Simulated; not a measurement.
# Te3Be9Sb2, r2SCAN: a self-consistent calculation at fixed positions

Program: an electronic-structure code (development build), plane waves with its own PAW datasets. The cell is a known structure type with other elements put in, at an estimated volume, with no exact symmetry. It was generated, and needn't be a real material.

## Input

Lengths are in Å, energies in eV and positions fractional. Keys for the starting density, mixing and convergence are left out.

```yaml
crystal:
  lattice:
    - [2.89107163, 5.2710926, -0.10390517]
    - [-3.01309944, 5.34154554, 0.04386106]
    - [-0.18090955, -0.04244226, 7.49815529]
  atoms:
    - { symbol: Te, position: [0.327105, 0.342912, 0.318305] }
    - { symbol: Te, position: [0.684653, 0.664668, 0.678859] }
    - { symbol: Be, position: [0.369378, 0.844116, 0.321537] }
    - { symbol: Be, position: [0.809332, 0.347518, 0.331262] }
    - { symbol: Be, position: [0.849238, 0.785164, 0.336398] }
    - { symbol: Be, position: [0.201146, 0.135527, 0.670332] }
    - { symbol: Be, position: [0.149789, 0.645432, 0.66929] }
    - { symbol: Be, position: [0.64169, 0.193708, 0.683915] }
    - { symbol: Be, position: [0.479173, 0.530017, 0.991147] }
    - { symbol: Be, position: [0.003942, 0.467514, 0.014628] }
    - { symbol: Be, position: [0.516556, 0.997643, 0.006017] }
    - { symbol: Te, position: [0.011724, 0.986824, 0.011356] }
    - { symbol: Sb, position: [0.339354, 0.327808, 0.815205] }
    - { symbol: Sb, position: [0.657344, 0.655748, 0.176899] }
kpoints:
  mp_grid: { grid: [4, 4, 3], shift: [0.0, 0.0, 0.0] }
magnetization:
  spin_polarized: false
scf:
  occupations: { method: fermi_dirac, width: 0.0661 }
  lower_state_search: "off"
hamiltonian:
  pseudopotentials: { kind: paw }
  xc: r2scan
basis:
  ecutwfc: 500
```

## Result

- Free energy: -34799.6070 eV per cell, -2485.6862 eV per atom (its zero depends on the PAW datasets)
- Energy extrapolated to zero smearing: -34799.5592 eV per cell
- Valence electrons: 96
- k-points at the start of the run: 26
- Spin: not polarised

Electrons near each atom are the smooth valence density's integral over a sphere (radii in Å: Te 1.40, Be 1.31, Sb 1.40). The spheres may overlap, only waves up to 11 Å⁻¹ are summed, and the values aren't ionic charges.

| Atom | Electrons |
|---|---|
| Te 1 | 14.10 |
| Te 2 | 14.09 |
| Be 3 | 2.12 |
| Be 4 | 1.94 |
| Be 5 | 1.78 |
| Be 6 | 1.73 |
| Be 7 | 1.97 |
| Be 8 | 2.11 |
| Be 9 | 2.06 |
| Be 10 | 1.89 |
| Be 11 | 2.00 |
| Te 12 | 14.10 |
| Sb 13 | 14.24 |
| Sb 14 | 14.33 |

Long-wave Fourier components of the smooth valence density, as its integral over the cell times exp(-iG·r), in electrons:

| h k l | d, Å | Re | Im |
|---|---|---|---|
| 0 0 1 | 7.491 | 13.9 | -0.92 |
| 1 1 0 | 5.305 | -12.5 | -0.01 |
| 0 1 0 | 5.208 | -13.9 | 0.89 |
| 1 0 0 | 5.103 | -12.0 | -0.72 |
| 1 1 -1 | 4.354 | 14.1 | 1.94 |
| 0 1 1 | 4.353 | 12.2 | 1.38 |
| 1 0 -1 | 4.316 | 10.4 | -0.78 |
| 1 1 1 | 4.305 | 10.2 | -3.73 |
| 0 1 -1 | 4.203 | 10.1 | 0.17 |
| 1 0 1 | 4.125 | 8.84 | -1.04 |
| 0 0 2 | 3.745 | -17.1 | -2.56 |
| 0 1 2 | 3.096 | 45.4 | 1.15 |
| 1 0 -2 | 3.092 | -3.21 | 1.42 |
| 1 1 -2 | 3.077 | 44.8 | -0.01 |

This state isn't known to be the ground state.
